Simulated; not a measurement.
# SrAs4Rh6Ga2H2Ge2Ca2, PBE: a self-consistent calculation at fixed positions

Program: an electronic-structure code (development build), plane waves with its own PAW datasets. The cell is a stack of two films. It was generated, and needn't be a real material.

## Input

Lengths are in Å, energies in eV and positions fractional. Keys for the starting density, mixing and convergence are left out.

```yaml
crystal:
  lattice:
    - [6.63118, -0.037964, -0.011983]
    - [-2.909423, 5.983797, 0.012666]
    - [-0.014925, 0.010365, 8.247019]
  atoms:
    - { symbol: Sr, position: [0.846803, 0.89517, 0.125742] }
    - { symbol: As, position: [0.6301, 0.064728, 0.333701] }
    - { symbol: As, position: [0.181648, 0.075752, 0.339727] }
    - { symbol: As, position: [0.667176, 0.497154, 0.349392] }
    - { symbol: Rh, position: [0.378634, 0.373176, 0.111704] }
    - { symbol: Rh, position: [0.746221, 0.334301, 0.123304] }
    - { symbol: Rh, position: [0.388731, 0.957574, 0.126458] }
    - { symbol: As, position: [0.13823, 0.542192, 0.117022] }
    - { symbol: Rh, position: [0.072304, 0.697055, 0.36667] }
    - { symbol: Rh, position: [0.448877, 0.697371, 0.357645] }
    - { symbol: Rh, position: [0.99534, 0.315704, 0.378716] }
    - { symbol: Ga, position: [0.335057, 0.947404, 0.691589] }
    - { symbol: Ga, position: [0.779819, 0.514635, 0.908142] }
    - { symbol: H, position: [0.099675, 0.240698, 0.573811] }
    - { symbol: H, position: [0.488415, 0.769531, 0.78441] }
    - { symbol: Ge, position: [0.92731, 0.676057, 0.675968] }
    - { symbol: Ge, position: [0.415062, 0.263173, 0.841234] }
    - { symbol: Ca, position: [0.459719, 0.551894, 0.616251] }
    - { symbol: Ca, position: [0.866218, 0.104355, 0.759335] }
kpoints:
  mp_grid: { grid: [3, 3, 3], shift: [0.0, 0.5, 0.0] }
magnetization:
  spin_polarized: false
scf:
  occupations: { method: fermi_dirac }
  lower_state_search: "off"
hamiltonian:
  pseudopotentials: { kind: paw }
  xc: pbe
basis:
  ecutwfc: 420
```

## Result

- Free energy: -81205.2692 eV per cell, -4273.9615 eV per atom (its zero depends on the PAW datasets)
- Energy extrapolated to zero smearing: -81205.0976 eV per cell
- Valence electrons: 248
- k-points at the start of the run: 14
- Spin: not polarised

Electrons near each atom are the smooth valence density's integral over a sphere (radii in Å: Sr 1.40, As 1.40, Rh 1.40, Ga 1.40, H 0.66, Ge 1.40, Ca 1.40). The spheres may overlap, only waves up to 11 Å⁻¹ are summed, and the values aren't ionic charges.

| Atom | Electrons |
|---|---|
| Sr 1 | 8.29 |
| As 2 | 14.98 |
| As 3 | 14.38 |
| As 4 | 14.57 |
| Rh 5 | 16.52 |
| Rh 6 | 17.08 |
| Rh 7 | 16.54 |
| As 8 | 14.56 |
| Rh 9 | 16.79 |
| Rh 10 | 16.82 |
| Rh 11 | 16.66 |
| Ga 12 | 12.03 |
| Ga 13 | 12.90 |
| H 14 | 0.65 |
| H 15 | 0.64 |
| Ge 16 | 13.11 |
| Ge 17 | 13.27 |
| Ca 18 | 8.96 |
| Ca 19 | 8.42 |

Long-wave Fourier components of the smooth valence density, as its integral over the cell times exp(-iG·r), in electrons:

| h k l | d, Å | Re | Im |
|---|---|---|---|
| 0 0 1 | 8.247 | -3.43 | -61.8 |
| 0 1 0 | 5.967 | -23.7 | -7.08 |
| 1 0 0 | 5.947 | -11.6 | -6.39 |
| 1 -1 0 | 5.641 | -21.6 | -28.7 |
| 0 1 1 | 4.840 | -14.0 | -16.6 |
| 0 1 -1 | 4.829 | -1.97 | -30.0 |
| 1 0 -1 | 4.829 | -6.88 | 2.07 |
| 1 0 1 | 4.819 | -19.9 | 5.88 |
| 1 -1 -1 | 4.665 | -19.0 | -36.4 |
| 1 -1 1 | 4.646 | 16.4 | 4.78 |
| 0 0 2 | 4.123 | -36.3 | 11.2 |
| 1 1 0 | 3.507 | -1.08 | -11.2 |
| 0 1 2 | 3.396 | -13.3 | -3.66 |
| 1 0 -2 | 3.392 | 17.7 | -5.17 |

This state isn't known to be the ground state.
